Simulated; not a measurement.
# Ag4Au4Eu4, r2SCAN: a self-consistent calculation at fixed positions

Program: an electronic-structure code (development build), plane waves with its own PAW datasets. The cell is a known structure type with other elements put in, at an estimated volume. It was generated, and needn't be a real material.

## Input

Lengths are in Å, energies in eV and positions fractional. Keys for the starting density, mixing and convergence are left out.

```yaml
crystal:
  lattice:
    - [7.475026, 0.0, 0.0]
    - [0.0, 4.459973, 0.0]
    - [0.0, 0.0, 8.696448]
  atoms:
    - { symbol: Ag, position: [0.1453, 0.25, 0.062] }
    - { symbol: Ag, position: [0.3547, 0.75, 0.562] }
    - { symbol: Ag, position: [0.6453, 0.25, 0.438] }
    - { symbol: Ag, position: [0.8547, 0.75, 0.938] }
    - { symbol: Au, position: [0.26111, 0.25, 0.37497] }
    - { symbol: Au, position: [0.23889, 0.75, 0.87497] }
    - { symbol: Au, position: [0.76111, 0.25, 0.12503] }
    - { symbol: Au, position: [0.73889, 0.75, 0.62503] }
    - { symbol: Eu, position: [0.03654, 0.25, 0.68344] }
    - { symbol: Eu, position: [0.46346, 0.75, 0.18344] }
    - { symbol: Eu, position: [0.53654, 0.25, 0.81656] }
    - { symbol: Eu, position: [0.96346, 0.75, 0.31656] }
kpoints:
  mp_grid: { grid: [3, 4, 2], shift: [0.0, 0.0, 0.5] }
magnetization:
  spin_polarized: false
scf:
  occupations: { method: fermi_dirac }
  lower_state_search: standard
hamiltonian:
  pseudopotentials: { kind: paw }
  xc: r2scan
basis:
  ecutwfc: 500
```

## Result

- Free energy: -118167.9825 eV per cell, -9847.3319 eV per atom (its zero depends on the PAW datasets)
- Energy extrapolated to zero smearing: -118167.6831 eV per cell
- Valence electrons: 220
- k-points at the start of the run: 6
- Spin: not polarised

Electrons near each atom are the smooth valence density's integral over a sphere (radii in Å: Ag 1.40, Au 1.40, Eu 1.40). The spheres may overlap, only waves up to 11 Å⁻¹ are summed, and the values aren't ionic charges.

| Atom | Electrons |
|---|---|
| Ag 1 | 18.07 |
| Ag 2 | 18.07 |
| Ag 3 | 18.07 |
| Ag 4 | 18.07 |
| Au 5 | 17.91 |
| Au 6 | 17.91 |
| Au 7 | 17.91 |
| Au 8 | 17.91 |
| Eu 9 | 14.65 |
| Eu 10 | 14.65 |
| Eu 11 | 14.65 |
| Eu 12 | 14.65 |

Long-wave Fourier components of the smooth valence density, as its integral over the cell times exp(-iG·r), in electrons:

| h k l | d, Å | Re | Im |
|---|---|---|---|
| 1 0 1 | 5.669 | 19.2 | 0.00 |
| 1 0 -1 | 5.669 | 19.2 | 0.00 |
| 0 0 2 | 4.348 | 10.7 | 0.00 |
| 0 1 1 | 3.969 | -20.1 | 0.00 |
| 0 1 -1 | 3.969 | 20.1 | 0.00 |
| 1 0 2 | 3.759 | 15.4 | 0.00 |
| 1 0 -2 | 3.759 | -15.4 | 0.00 |
| 2 0 0 | 3.737 | -28.9 | 0.00 |
| 1 1 1 | 3.505 | 0.41 | 0.00 |
| 1 1 -1 | 3.505 | 0.41 | 0.00 |
| 1 -1 1 | 3.505 | -0.41 | 0.00 |
| 1 -1 -1 | 3.505 | -0.41 | 0.00 |
| 2 0 1 | 3.434 | 2.04 | 0.00 |
| 2 0 -1 | 3.434 | -2.04 | 0.00 |

This state isn't known to be the ground state.
